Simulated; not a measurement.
# Co2Cu4O6, PBE +U: a self-consistent calculation at fixed positions

Program: an electronic-structure code (development build), plane waves with its own PAW datasets. The cell matches entry 2002500 of the Crystallography Open Database, at 1.013 times its volume per atom.

## Input

Lengths are in Å, energies in eV and positions fractional. Keys for the starting density, mixing and convergence are left out.

```yaml
crystal:
  lattice:
    - [9.44918699, 0.0, 0.0]
    - [0.0, 3.99731192, 0.0]
    - [0.0, 0.0, 3.21182973]
  atoms:
    - { symbol: Co, position: [0.25, 0.25, 0.3432] }
    - { symbol: Co, position: [0.75, 0.75, 0.6568] }
    - { symbol: Cu, position: [0.0843, 0.75, 0.8067] }
    - { symbol: Cu, position: [0.4157, 0.75, 0.8067] }
    - { symbol: Cu, position: [0.5843, 0.25, 0.1933] }
    - { symbol: Cu, position: [0.9157, 0.25, 0.1933] }
    - { symbol: O, position: [0.25, 0.75, 0.437] }
    - { symbol: O, position: [0.75, 0.25, 0.563] }
    - { symbol: O, position: [0.09, 0.25, 0.866] }
    - { symbol: O, position: [0.41, 0.25, 0.866] }
    - { symbol: O, position: [0.59, 0.75, 0.134] }
    - { symbol: O, position: [0.91, 0.75, 0.134] }
kpoints:
  mp_grid: { grid: [2, 5, 6], shift: [0.5, 0.5, 0.0] }
magnetization:
  spin_polarized: true
scf:
  occupations: { method: methfessel_paxton, width: 0.0108 }
hamiltonian:
  pseudopotentials: { kind: paw }
  xc: pbe
  hubbard:
    projectors: all-electron-ortho-atomic
    sites:
      - { species: Co, l: d, u_eff: 2.12 }
      - { species: Cu, l: d, u_eff: 1.83 }
basis:
  ecutwfc: 420
```

## Result

- Free energy: -40146.0982 eV per cell, -3345.5082 eV per atom (its zero depends on the PAW datasets)
- Energy extrapolated to zero smearing: -40146.0982 eV per cell
- Valence electrons: 146
- k-points at the start of the run: 30 (the crystal's symmetry wasn't imposed)
- Spin: collinear
- Total spin moment of the cell: about 5.2 μB

Electrons near each atom are the smooth valence density's integral over a sphere (radii in Å: Co 1.39, Cu 1.40, O 0.95). The spheres may overlap, only waves up to 11 Å⁻¹ are summed, and the values aren't ionic charges. The spin moments are the program's own, from other spheres that don't overlap.

| Atom | Electrons | Spin moment, μB |
|---|---|---|
| Co 1 | 16.42 | 2.47 |
| Co 2 | 16.42 | 2.47 |
| Cu 3 | 18.94 | -0.11 |
| Cu 4 | 18.94 | -0.11 |
| Cu 5 | 18.94 | -0.11 |
| Cu 6 | 18.94 | -0.11 |
| O 7 | 5.69 | 0.07 |
| O 8 | 5.69 | 0.07 |
| O 9 | 5.66 | 0.03 |
| O 10 | 5.66 | 0.03 |
| O 11 | 5.66 | 0.03 |
| O 12 | 5.66 | 0.03 |

Long-wave Fourier components of the smooth valence density, as its integral over the cell times exp(-iG·r), in electrons:

| h k l | d, Å | Re | Im |
|---|---|---|---|
| 2 0 0 | 4.725 | 1.92 | 0.00 |
| 1 1 0 | 3.682 | 3.82 | 0.00 |
| 1 -1 0 | 3.682 | -3.82 | 0.00 |
| 0 0 1 | 3.212 | 10.3 | 0.00 |
| 1 0 1 | 3.041 | 10.4 | 0.00 |
| 1 0 -1 | 3.041 | -10.4 | 0.00 |
| 2 0 1 | 2.656 | 34.2 | 0.00 |
| 2 0 -1 | 2.656 | 34.2 | 0.00 |
| 0 1 1 | 2.504 | -53.9 | 0.00 |
| 0 1 -1 | 2.504 | 54.0 | 0.00 |
| 3 1 0 | 2.474 | 52.1 | 0.00 |
| 3 -1 0 | 2.474 | -52.1 | 0.00 |
| 1 1 1 | 2.420 | 9.11 | 0.00 |
| 1 1 -1 | 2.420 | 9.15 | 0.00 |

This state isn't known to be the ground state.
